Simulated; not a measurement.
# MgBr2O2H4, PBE: a self-consistent calculation at fixed positions

Program: an electronic-structure code (development build), plane waves with its own PAW datasets. The cell is a known structure type with other elements put in, at an estimated volume. It was generated, and needn't be a real material.

## Input

Lengths are in Å, energies in eV and positions fractional. Keys for the starting density, mixing and convergence are left out.

```yaml
crystal:
  lattice:
    - [3.78292, 4.366408, 0.0]
    - [3.78292, -4.366408, 0.0]
    - [0.554754, 0.0, -3.676825]
  atoms:
    - { symbol: Mg, position: [0.0, 0.0, 0.0] }
    - { symbol: Br, position: [0.23723, 0.23723, 0.4412] }
    - { symbol: Br, position: [0.76277, 0.76277, 0.5588] }
    - { symbol: O, position: [0.2342, 0.7658, 0.0] }
    - { symbol: O, position: [0.7658, 0.2342, 0.0] }
    - { symbol: H, position: [0.40955, 0.80195, 0.977] }
    - { symbol: H, position: [0.19805, 0.59045, 0.023] }
    - { symbol: H, position: [0.59045, 0.19805, 0.023] }
    - { symbol: H, position: [0.80195, 0.40955, 0.977] }
kpoints:
  mp_grid: { grid: [3, 3, 5], shift: [0.0, 0.0, 0.5] }
magnetization:
  spin_polarized: false
scf:
  occupations: { method: fermi_dirac, width: 0.011 }
  lower_state_search: "off"
hamiltonian:
  pseudopotentials: { kind: paw }
  xc: pbe
basis:
  ecutwfc: 420
```

## Result

- Free energy: -8693.9776 eV per cell, -965.9975 eV per atom (its zero depends on the PAW datasets)
- Energy extrapolated to zero smearing: -8693.9776 eV per cell
- Valence electrons: 40
- k-points at the start of the run: 16
- Spin: not polarised

Electrons near each atom are the smooth valence density's integral over a sphere (radii in Å: Mg 1.40, Br 1.40, O 0.95, H 0.66). The spheres may overlap, only waves up to 11 Å⁻¹ are summed, and the values aren't ionic charges.

| Atom | Electrons |
|---|---|
| Mg 1 | 9.33 |
| Br 2 | 6.19 |
| Br 3 | 6.19 |
| O 4 | 5.98 |
| O 5 | 5.98 |
| H 6 | 0.96 |
| H 7 | 0.96 |
| H 8 | 0.96 |
| H 9 | 0.96 |

Long-wave Fourier components of the smooth valence density, as the integral over the cell of the density times exp(-iG·r), in electrons:

| h k l | d, Å | Re | Im |
|---|---|---|---|
| 0 1 0 | 5.681 | 9.92 | 0.00 |
| 1 0 0 | 5.681 | 9.92 | 0.00 |
| 1 -1 0 | 4.366 | 4.94 | 0.00 |
| 1 1 0 | 3.741 | 10.6 | 0.00 |
| 0 0 1 | 3.677 | 12.3 | 0.00 |
| 0 1 1 | 3.260 | 4.70 | 0.00 |
| 1 0 1 | 3.260 | 4.70 | 0.00 |
| 0 1 -1 | 2.939 | 9.05 | 0.00 |
| 1 0 -1 | 2.939 | 9.05 | 0.00 |
| 1 1 1 | 2.843 | 20.8 | 0.00 |
| 0 2 0 | 2.841 | -7.25 | 0.00 |
| 2 0 0 | 2.841 | -7.25 | 0.00 |
| 1 -1 1 | 2.812 | -7.64 | 0.00 |
| 1 -1 -1 | 2.812 | -7.64 | 0.00 |

This state isn't known to be the ground state.
